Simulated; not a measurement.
# Pr2Se6Yb2S, PBE: a self-consistent calculation at fixed positions

Program: an electronic-structure code (development build), plane waves with its own PAW datasets. The cell is a crystal's, with a point defect. It was generated, and needn't be a real material.

## Input

Lengths are in Å, energies in eV and positions fractional. Keys for the starting density, mixing and convergence are left out.

```yaml
crystal:
  lattice:
    - [4.178845, -0.008604, -0.003074]
    - [2.103408, -6.740423, -9.4e-05]
    - [0.007555, 0.002182, -10.239914]
  atoms:
    - { symbol: Pr, position: [0.762398, 0.54833, 0.773659] }
    - { symbol: Pr, position: [0.251904, 0.502455, 0.241967] }
    - { symbol: Se, position: [0.36007, 0.290009, 0.897627] }
    - { symbol: Se, position: [0.638867, 0.709042, 0.436432] }
    - { symbol: Se, position: [0.674858, 0.736192, 0.070808] }
    - { symbol: Se, position: [0.436407, 0.293726, 0.555162] }
    - { symbol: Yb, position: [0.012287, 0.012398, 0.003799] }
    - { symbol: Yb, position: [0.019517, 0.962078, 0.496576] }
    - { symbol: Se, position: [0.10421, 0.830335, 0.757648] }
    - { symbol: Se, position: [0.923127, 0.215788, 0.263604] }
    - { symbol: S, position: [0.683572, 0.917796, 0.246214] }
kpoints:
  mp_grid: { grid: [5, 3, 2], shift: [0.5, 0.5, 0.5] }
magnetization:
  spin_polarized: false
scf:
  occupations: { method: fermi_dirac }
  lower_state_search: "off"
hamiltonian:
  pseudopotentials: { kind: paw }
  xc: pbe
basis:
  ecutwfc: 420
```

## Result

- Free energy: -75188.8252 eV per cell, -6835.3477 eV per atom (its zero depends on the PAW datasets)
- Energy extrapolated to zero smearing: -75188.2493 eV per cell
- Valence electrons: 176
- k-points at the start of the run: 15
- Spin: not polarised

Electrons near each atom are the smooth valence density's integral over a sphere (radii in Å: Pr 1.40, Se 1.40, Yb 1.40, S 1.32). The spheres may overlap, only waves up to 11 Å⁻¹ are summed, and the values aren't ionic charges.

| Atom | Electrons |
|---|---|
| Pr 1 | 10.36 |
| Pr 2 | 10.38 |
| Se 3 | 15.01 |
| Se 4 | 15.09 |
| Se 5 | 15.23 |
| Se 6 | 14.89 |
| Yb 7 | 22.03 |
| Yb 8 | 22.03 |
| Se 9 | 15.17 |
| Se 10 | 15.15 |
| S 11 | 5.40 |

Long-wave Fourier components of the smooth valence density, as its integral over the cell times exp(-iG·r), in electrons:

| h k l | d, Å | Re | Im |
|---|---|---|---|
| 0 0 1 | 10.240 | -0.62 | -4.75 |
| 0 1 0 | 6.736 | 24.1 | 8.02 |
| 0 1 -1 | 5.629 | 4.19 | -0.24 |
| 0 1 1 | 5.627 | -0.47 | -4.41 |
| 0 0 2 | 5.120 | 23.8 | 8.83 |
| 0 1 -2 | 4.077 | 28.4 | 6.49 |
| 0 1 2 | 4.075 | 38.8 | 0.57 |
| 1 1 0 | 3.996 | 24.5 | 3.39 |
| 1 0 0 | 3.987 | 24.2 | 3.86 |
| 1 1 1 | 3.724 | -23.4 | 0.26 |
| 1 1 -1 | 3.721 | 7.57 | -9.47 |
| 1 0 1 | 3.717 | 24.1 | -4.26 |
| 1 0 -1 | 3.713 | -11.4 | 1.91 |
| 0 0 3 | 3.413 | -14.5 | -0.20 |

This state isn't known to be the ground state.
